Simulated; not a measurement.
# Ba2Ti4O8, PBE +U: a self-consistent calculation at fixed positions

Program: an electronic-structure code (development build), plane waves with its own PAW datasets. The cell is a known structure type with other elements put in, at an estimated volume. It was generated, and needn't be a real material.

## Input

Lengths are in Å, energies in eV and positions fractional. Keys for the starting density, mixing and convergence are left out.

```yaml
crystal:
  lattice:
    - [2.64724316, 4.58515542, 0.0]
    - [-2.64724316, 4.58515542, 0.0]
    - [0.0, 0.0, 8.91564371]
  atoms:
    - { symbol: Ba, position: [0.0, 0.0, 0.25] }
    - { symbol: Ba, position: [0.0, 0.0, 0.75] }
    - { symbol: Ti, position: [0.3333, 0.3334, 0.051], spin: 1.0 }
    - { symbol: Ti, position: [0.6666, 0.6667, 0.551], spin: 1.0 }
    - { symbol: Ti, position: [0.3333, 0.3334, 0.449], spin: -1.0 }
    - { symbol: Ti, position: [0.6667, 0.6667, 0.949], spin: -1.0 }
    - { symbol: O, position: [0.3333, 0.3334, 0.25] }
    - { symbol: O, position: [0.6666, 0.6667, 0.75] }
    - { symbol: O, position: [0.343, 0.657, 0.0] }
    - { symbol: O, position: [0.343, 0.0, 0.5] }
    - { symbol: O, position: [0.0, 0.343, 0.0] }
    - { symbol: O, position: [0.657, 0.343, 0.5] }
    - { symbol: O, position: [0.657, 0.0, 0.0] }
    - { symbol: O, position: [0.0, 0.657, 0.5] }
kpoints:
  mp_grid: { grid: [4, 4, 2], shift: [0.0, 0.0, 0.5] }
magnetization:
  spin_polarized: true
scf:
  occupations: { method: methfessel_paxton, width: 0.0576 }
hamiltonian:
  pseudopotentials: { kind: paw }
  xc: pbe
  hubbard:
    projectors: all-electron-ortho-atomic
    sites: [{ species: Ti, l: d, u_eff: 3.94 }]
basis:
  ecutwfc: 420
```

## Result

- Free energy: -26439.8874 eV per cell, -1888.5634 eV per atom (its zero depends on the PAW datasets)
- Energy extrapolated to zero smearing: -26439.8875 eV per cell
- Valence electrons: 116
- k-points at the start of the run: 16
- Spin: collinear
- Total spin moment of the cell: about -3.9 μB

Electrons near each atom are the smooth valence density's integral over a sphere (radii in Å: Ba 1.40, Ti 1.40, O 0.95). The spheres may overlap, only waves up to 11 Å⁻¹ are summed, and the values aren't ionic charges. The spin moments are the program's own, from other spheres that don't overlap.

| Atom | Electrons | Spin moment, μB |
|---|---|---|
| Ba 1 | 7.37 | -0.05 |
| Ba 2 | 7.37 | -0.05 |
| Ti 3 | 12.89 | -0.48 |
| Ti 4 | 12.89 | -0.48 |
| Ti 5 | 12.89 | -0.48 |
| Ti 6 | 12.89 | -0.48 |
| O 7 | 5.87 | 0.05 |
| O 8 | 5.87 | 0.05 |
| O 9 | 5.85 | 0.03 |
| O 10 | 5.85 | 0.03 |
| O 11 | 5.86 | 0.02 |
| O 12 | 5.85 | 0.03 |
| O 13 | 5.85 | 0.03 |
| O 14 | 5.86 | 0.02 |

Long-wave Fourier components of the smooth valence density, as its integral over the cell times exp(-iG·r), in electrons:

| h k l | d, Å | Re | Im |
|---|---|---|---|
| 0 1 0 | 4.585 | -13.1 | 0.01 |
| 1 0 0 | 4.585 | -13.2 | 0.00 |
| 1 1 0 | 4.585 | -13.1 | 0.00 |
| 0 0 2 | 4.458 | 39.2 | 0.00 |
| 0 1 1 | 4.077 | -18.6 | 0.03 |
| 0 1 -1 | 4.077 | 18.6 | 0.02 |
| 1 0 1 | 4.077 | -18.6 | 0.00 |
| 1 0 -1 | 4.077 | 18.6 | 0.01 |
| 1 1 1 | 4.077 | 18.6 | 0.03 |
| 1 1 -1 | 4.077 | -18.6 | 0.03 |
| 0 1 2 | 3.196 | -16.0 | 0.05 |
| 0 1 -2 | 3.196 | -16.0 | -0.05 |
| 1 0 2 | 3.196 | -16.0 | 0.00 |
| 1 0 -2 | 3.196 | -16.0 | 0.00 |

This state isn't known to be the ground state.
